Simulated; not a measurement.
# Na2Ti6O12, PBE +U: a self-consistent calculation at fixed positions

Program: an electronic-structure code (development build), plane waves with its own PAW datasets. The cell is a known structure type with other elements put in, at an estimated volume. It was generated, and needn't be a real material.

## Input

Lengths are in Å, energies in eV and positions fractional. Keys for the starting density, mixing and convergence are left out.

```yaml
crystal:
  lattice:
    - [10.23086647, 0.0, 0.0]
    - [-2.55771712, 4.43009782, 0.0]
    - [-2.55771712, 1.47669927, 4.59617154]
  atoms:
    - { symbol: Na, position: [0.074, 0.852, 0.444] }
    - { symbol: Na, position: [0.574, 0.852, 0.444] }
    - { symbol: Ti, position: [0.324, 0.352, 0.944], spin: 1.0 }
    - { symbol: Ti, position: [0.824, 0.352, 0.944], spin: 1.0 }
    - { symbol: Ti, position: [0.176, 0.648, 0.056], spin: 1.0 }
    - { symbol: Ti, position: [0.676, 0.648, 0.056], spin: -1.0 }
    - { symbol: O, position: [0.222, 0.25, 0.25] }
    - { symbol: O, position: [0.722, 0.25, 0.25] }
    - { symbol: O, position: [0.375, 0.944, 0.25] }
    - { symbol: O, position: [0.875, 0.944, 0.25] }
    - { symbol: O, position: [0.028, 0.556, 0.25] }
    - { symbol: O, position: [0.528, 0.556, 0.25] }
    - { symbol: Ti, position: [0.426, 0.148, 0.556], spin: -1.0 }
    - { symbol: Ti, position: [0.926, 0.148, 0.556], spin: -1.0 }
    - { symbol: O, position: [0.278, 0.75, 0.75] }
    - { symbol: O, position: [0.778, 0.75, 0.75] }
    - { symbol: O, position: [0.125, 0.056, 0.75] }
    - { symbol: O, position: [0.625, 0.056, 0.75] }
    - { symbol: O, position: [0.472, 0.444, 0.75] }
    - { symbol: O, position: [0.972, 0.444, 0.75] }
kpoints:
  mp_grid: { grid: [2, 4, 4], shift: [0.0, 0.0, 0.5] }
magnetization:
  spin_polarized: true
scf:
  occupations: { method: fermi_dirac, width: 0.1062 }
hamiltonian:
  pseudopotentials: { kind: paw }
  xc: pbe
  hubbard: { projectors: atomic, sites: [{ species: Ti, l: d, u_eff: 4.2 }] }
basis:
  ecutwfc: 420
```

## Result

- Free energy: -24776.0443 eV per cell, -1238.8022 eV per atom (its zero depends on the PAW datasets)
- Energy extrapolated to zero smearing: -24776.0274 eV per cell
- Valence electrons: 162
- k-points at the start of the run: 16
- Spin: collinear
- Total spin moment of the cell: about -2.0 μB

Electrons near each atom are the smooth valence density's integral over a sphere (radii in Å: Na 1.40, Ti 1.40, O 0.95). The spheres may overlap, only waves up to 11 Å⁻¹ are summed, and the values aren't ionic charges. The spin moments are the program's own, from other spheres that don't overlap.

| Atom | Electrons | Spin moment, μB |
|---|---|---|
| Na 1 | 9.56 | 0.00 |
| Na 2 | 9.56 | 0.00 |
| Ti 3 | 11.45 | -0.12 |
| Ti 4 | 11.45 | -0.11 |
| Ti 5 | 11.39 | -0.09 |
| Ti 6 | 11.39 | -0.09 |
| O 7 | 5.74 | 0.02 |
| O 8 | 5.74 | 0.02 |
| O 9 | 5.74 | 0.02 |
| O 10 | 5.74 | 0.02 |
| O 11 | 5.74 | 0.02 |
| O 12 | 5.74 | 0.02 |
| Ti 13 | 11.44 | -0.58 |
| Ti 14 | 11.44 | -0.58 |
| O 15 | 5.76 | 0.03 |
| O 16 | 5.77 | 0.02 |
| O 17 | 5.77 | 0.02 |
| O 18 | 5.77 | 0.02 |
| O 19 | 5.77 | 0.02 |
| O 20 | 5.76 | 0.03 |

Long-wave Fourier components of the smooth valence density, as its integral over the cell times exp(-iG·r), in electrons:

| h k l | d, Å | Re | Im |
|---|---|---|---|
| 0 0 1 | 4.596 | 2.70 | 0.86 |
| 1 -1 -1 | 4.470 | -0.01 | 0.03 |
| 0 1 0 | 4.218 | -1.34 | -2.11 |
| 2 -1 -1 | 4.218 | -1.33 | -2.13 |
| 2 0 0 | 4.218 | -1.32 | 2.13 |
| 0 1 1 | 3.727 | -24.5 | 1.86 |
| 2 -1 0 | 3.727 | -24.5 | 1.88 |
| 2 0 -1 | 3.727 | -24.5 | -1.88 |
| 1 1 0 | 3.324 | 0.02 | -0.01 |
| 3 0 -1 | 2.812 | 0.02 | -0.06 |
| 3 0 0 | 2.812 | 0.02 | 0.05 |
| 0 1 -1 | 2.721 | -38.5 | 0.14 |
| 2 -1 -2 | 2.721 | -38.5 | 0.17 |
| 2 0 1 | 2.721 | -38.5 | -0.15 |

This state isn't known to be the ground state.
